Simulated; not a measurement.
# F6IrCs, LC-ωPBE: a self-consistent calculation at fixed positions

Program: an electronic-structure code (development build), plane waves with its own PAW datasets. The cell is a known structure type with other elements put in, at an estimated volume. It was generated, and needn't be a real material.

## Input

Lengths are in Å, energies in eV and positions fractional. Keys for the starting density, mixing and convergence are left out.

```yaml
crystal:
  lattice:
    - [3.993419, 2.305606, 2.759573]
    - [-3.993419, 2.305606, 2.759573]
    - [0.0, -4.611201, 2.759573]
  atoms:
    - { symbol: F, position: [0.1926, 0.9201, 0.2905] }
    - { symbol: F, position: [0.2905, 0.1926, 0.9201] }
    - { symbol: F, position: [0.9201, 0.2905, 0.1926] }
    - { symbol: F, position: [0.8074, 0.0799, 0.7095] }
    - { symbol: F, position: [0.7095, 0.8074, 0.0799] }
    - { symbol: F, position: [0.0799, 0.7095, 0.8074] }
    - { symbol: Ir, position: [0.0, 0.0, 0.0] }
    - { symbol: Cs, position: [0.5, 0.5, 0.5] }
kpoints:
  mp_grid: { grid: [2, 2, 2], shift: [0, 0, 0] }
magnetization:
  spin_polarized: false
scf:
  occupations: { method: methfessel_paxton, width: 0.0656 }
hamiltonian:
  pseudopotentials: { kind: paw }
  xc: lc_wpbe
basis:
  ecutwfc: 420
```

## Result

The hybrid ran on the mesh above. Its free energy and density were then corrected to a 4×4×4 mesh, by adding the change that a PBE run showed between the two meshes.

- Free energy: -22446.1783 eV per cell, -2805.7723 eV per atom (its zero depends on the PAW datasets)
- Valence electrons: 68
- k-points at the start of the run: 4
- Spin: not polarised

Electrons near each atom are the smooth valence density's integral over a sphere (radii in Å: F 0.96, Ir 1.40, Cs 1.40). The spheres may overlap, only waves up to 11 Å⁻¹ are summed, and the values aren't ionic charges.

| Atom | Electrons |
|---|---|
| F 1 | 6.72 |
| F 2 | 6.72 |
| F 3 | 6.72 |
| F 4 | 6.72 |
| F 5 | 6.72 |
| F 6 | 6.72 |
| Ir 7 | 16.74 |
| Cs 8 | 6.69 |

Long-wave Fourier components of the smooth valence density, as its integral over the cell times exp(-iG·r), in electrons:

| h k l | d, Å | Re | Im |
|---|---|---|---|
| 1 0 0 | 5.308 | 20.3 | 0.00 |
| 0 0 1 | 5.308 | 20.3 | 0.00 |
| 0 1 0 | 5.308 | 20.3 | 0.00 |
| 1 -1 0 | 3.993 | 16.3 | 0.00 |
| 0 1 -1 | 3.993 | 16.3 | 0.00 |
| 1 0 -1 | 3.993 | 16.3 | 0.00 |
| 1 1 0 | 3.552 | 15.0 | 0.00 |
| 1 0 1 | 3.552 | 15.0 | 0.00 |
| 0 1 1 | 3.552 | 15.0 | 0.00 |
| 1 -1 1 | 3.191 | 12.4 | 0.00 |
| 1 -1 -1 | 3.191 | 12.4 | 0.00 |
| 1 1 -1 | 3.191 | 12.4 | 0.00 |
| 1 1 1 | 2.760 | -19.3 | 0.00 |
| 2 0 0 | 2.654 | -0.38 | 0.00 |

A later search on this cell and these settings reached a state 281 meV per atom lower, so the state above isn't the ground state.
